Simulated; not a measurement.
# I4Cd8As12Sb, r2SCAN: a self-consistent calculation at fixed positions

Program: an electronic-structure code (development build), plane waves with its own PAW datasets. The cell is a crystal's, with a point defect. It was generated, and needn't be a real material.

## Input

Lengths are in Å, energies in eV and positions fractional. Keys for the starting density, mixing and convergence are left out.

```yaml
crystal:
  lattice:
    - [8.44293, 9.613249, -0.007898]
    - [4.233233, -4.816972, 0.00012]
    - [1.476405, 0.001512, -7.856432]
  atoms:
    - { symbol: I, position: [0.311043, 0.88583, 0.951966] }
    - { symbol: I, position: [0.819608, 0.882073, 0.963696] }
    - { symbol: I, position: [0.433484, 0.631212, 0.482046] }
    - { symbol: I, position: [0.93724, 0.623742, 0.473648] }
    - { symbol: Cd, position: [0.071937, 0.864052, 0.988482] }
    - { symbol: Cd, position: [0.5647, 0.855689, 0.012918] }
    - { symbol: Cd, position: [0.420931, 0.137962, 0.502574] }
    - { symbol: Cd, position: [0.928231, 0.166527, 0.492853] }
    - { symbol: Cd, position: [0.327866, 0.321412, 0.924003] }
    - { symbol: Cd, position: [0.818046, 0.337847, 0.924282] }
    - { symbol: Cd, position: [0.166927, 0.617333, 0.417915] }
    - { symbol: Cd, position: [0.672731, 0.620713, 0.435168] }
    - { symbol: As, position: [0.085949, 0.059433, 0.67837] }
    - { symbol: As, position: [0.587603, 0.061919, 0.681236] }
    - { symbol: As, position: [0.031411, 0.183631, 0.17185] }
    - { symbol: As, position: [0.534661, 0.163734, 0.187764] }
    - { symbol: As, position: [0.024173, 0.441949, 0.961631] }
    - { symbol: As, position: [0.515996, 0.456787, 0.958232] }
    - { symbol: As, position: [0.23317, 0.038233, 0.462143] }
    - { symbol: As, position: [0.721119, 0.016033, 0.465858] }
    - { symbol: As, position: [0.218312, 0.340578, 0.250599] }
    - { symbol: As, position: [0.70487, 0.300797, 0.251986] }
    - { symbol: As, position: [0.169956, 0.41396, 0.745267] }
    - { symbol: As, position: [0.663203, 0.406637, 0.732243] }
    - { symbol: Sb, position: [0.934472, 0.713192, 0.738844] }
kpoints:
  mp_grid: { grid: [2, 3, 3], shift: [0.5, 0.5, 0.0] }
magnetization:
  spin_polarized: false
scf:
  occupations: { method: fermi_dirac }
  lower_state_search: "off"
hamiltonian:
  pseudopotentials: { kind: paw }
  xc: r2scan
basis:
  ecutwfc: 500
```

## Result

- Free energy: -161129.3979 eV per cell, -6445.1759 eV per atom (its zero depends on the PAW datasets)
- Energy extrapolated to zero smearing: -161129.3036 eV per cell
- Valence electrons: 423
- k-points at the start of the run: 9
- Spin: not polarised

Electrons near each atom are the smooth valence density's integral over a sphere (radii in Å: I 1.40, Cd 1.40, As 1.40, Sb 1.40). The spheres may overlap, only waves up to 11 Å⁻¹ are summed, and the values aren't ionic charges.

| Atom | Electrons |
|---|---|
| I 1 | 15.13 |
| I 2 | 15.22 |
| I 3 | 15.10 |
| I 4 | 15.43 |
| Cd 5 | 18.76 |
| Cd 6 | 18.70 |
| Cd 7 | 18.74 |
| Cd 8 | 18.73 |
| Cd 9 | 18.78 |
| Cd 10 | 18.79 |
| Cd 11 | 18.76 |
| Cd 12 | 18.78 |
| As 13 | 14.21 |
| As 14 | 14.18 |
| As 15 | 14.19 |
| As 16 | 14.14 |
| As 17 | 14.36 |
| As 18 | 14.10 |
| As 19 | 14.16 |
| As 20 | 14.22 |
| As 21 | 14.09 |
| As 22 | 14.17 |
| As 23 | 14.11 |
| As 24 | 14.15 |
| Sb 25 | 13.71 |

Long-wave Fourier components of the smooth valence density, as its integral over the cell times exp(-iG·r), in electrons:

| h k l | d, Å | Re | Im |
|---|---|---|---|
| 1 0 0 | 12.562 | 10.9 | 3.18 |
| 0 0 1 | 7.856 | -4.36 | 17.9 |
| 1 0 1 | 7.126 | -2.80 | 9.85 |
| 0 1 0 | 6.297 | 2.52 | -40.4 |
| 2 0 0 | 6.281 | 12.5 | -32.1 |
| 1 0 -1 | 6.276 | 4.77 | -14.2 |
| 1 -1 0 | 5.990 | -1.74 | -11.0 |
| 1 1 0 | 5.327 | -11.9 | 8.99 |
| 0 1 1 | 5.287 | -12.8 | -6.96 |
| 2 0 1 | 5.281 | 1.37 | 13.1 |
| 1 -1 -1 | 4.923 | -15.7 | -5.89 |
| 1 1 1 | 4.825 | -0.48 | -2.24 |
| 2 -1 0 | 4.812 | 8.41 | -10.4 |
| 1 -1 1 | 4.619 | 21.2 | 7.65 |

This state isn't known to be the ground state.
